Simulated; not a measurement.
# Ge4Ce2, r2SCAN0: a self-consistent calculation at fixed positions

Program: an electronic-structure code (development build), plane waves with its own PAW datasets. The cell matches entry 1529991 of the Crystallography Open Database, at 1.046 times its volume per atom.

## Input

Lengths are in Å, energies in eV and positions fractional. Keys for the starting density, mixing and convergence are left out.

```yaml
crystal:
  lattice:
    - [0.0, 4.273841, 0.0]
    - [4.273841, 0.0, 0.0]
    - [2.136921, 2.136921, -7.198529]
  atoms:
    - { symbol: Ge, position: [0.415, 0.415, 0.17] }
    - { symbol: Ge, position: [0.165, 0.665, 0.67] }
    - { symbol: Ge, position: [0.335, 0.835, 0.33] }
    - { symbol: Ge, position: [0.585, 0.585, 0.83] }
    - { symbol: Ce, position: [0.0, 0.0, 0.0] }
    - { symbol: Ce, position: [0.75, 0.25, 0.5] }
kpoints:
  mp_grid: { grid: [3, 3, 2], shift: [0, 0, 0] }
magnetization:
  spin_polarized: false
scf:
  occupations: { method: fermi_dirac }
hamiltonian:
  pseudopotentials: { kind: paw }
  xc: r2scan0
basis:
  ecutwfc: 500
```

## Result

The hybrid ran on the mesh above. Its free energy and density were then corrected to a 5×5×3 mesh, by adding the change that an r2SCAN run showed between the two meshes.

- Free energy: -30387.1779 eV per cell, -5064.5296 eV per atom (its zero depends on the PAW datasets)
- Valence electrons: 80
- Spin: not polarised

Electrons near each atom are the smooth valence density's integral over a sphere (radii in Å: Ge 1.40, Ce 1.40). The spheres may overlap, only waves up to 11 Å⁻¹ are summed, and the values aren't ionic charges.

| Atom | Electrons |
|---|---|
| Ge 1 | 13.29 |
| Ge 2 | 13.29 |
| Ge 3 | 13.29 |
| Ge 4 | 13.29 |
| Ce 5 | 9.21 |
| Ce 6 | 9.21 |

Long-wave Fourier components of the smooth valence density, as its integral over the cell times exp(-iG·r), in electrons:

| h k l | d, Å | Re | Im |
|---|---|---|---|
| 0 1 1 | 4.097 | -12.5 | -12.5 |
| 1 0 1 | 4.097 | -12.5 | 12.5 |
| 0 1 0 | 4.097 | -12.5 | 12.5 |
| 1 0 0 | 4.097 | -12.5 | -12.5 |
| 0 0 2 | 3.599 | -11.2 | 0.00 |
| 0 1 2 | 3.192 | 5.53 | -5.55 |
| 0 1 -1 | 3.192 | 5.55 | 5.53 |
| 1 0 2 | 3.192 | 5.55 | 5.53 |
| 1 0 -1 | 3.192 | 5.53 | -5.55 |
| 1 1 2 | 2.787 | 25.5 | -0.01 |
| 1 -1 1 | 2.787 | 25.5 | 0.01 |
| 1 -1 -1 | 2.787 | 25.5 | -0.01 |
| 1 1 0 | 2.787 | 25.5 | 0.00 |
| 0 1 3 | 2.388 | 17.6 | 17.6 |

This state isn't known to be the ground state.
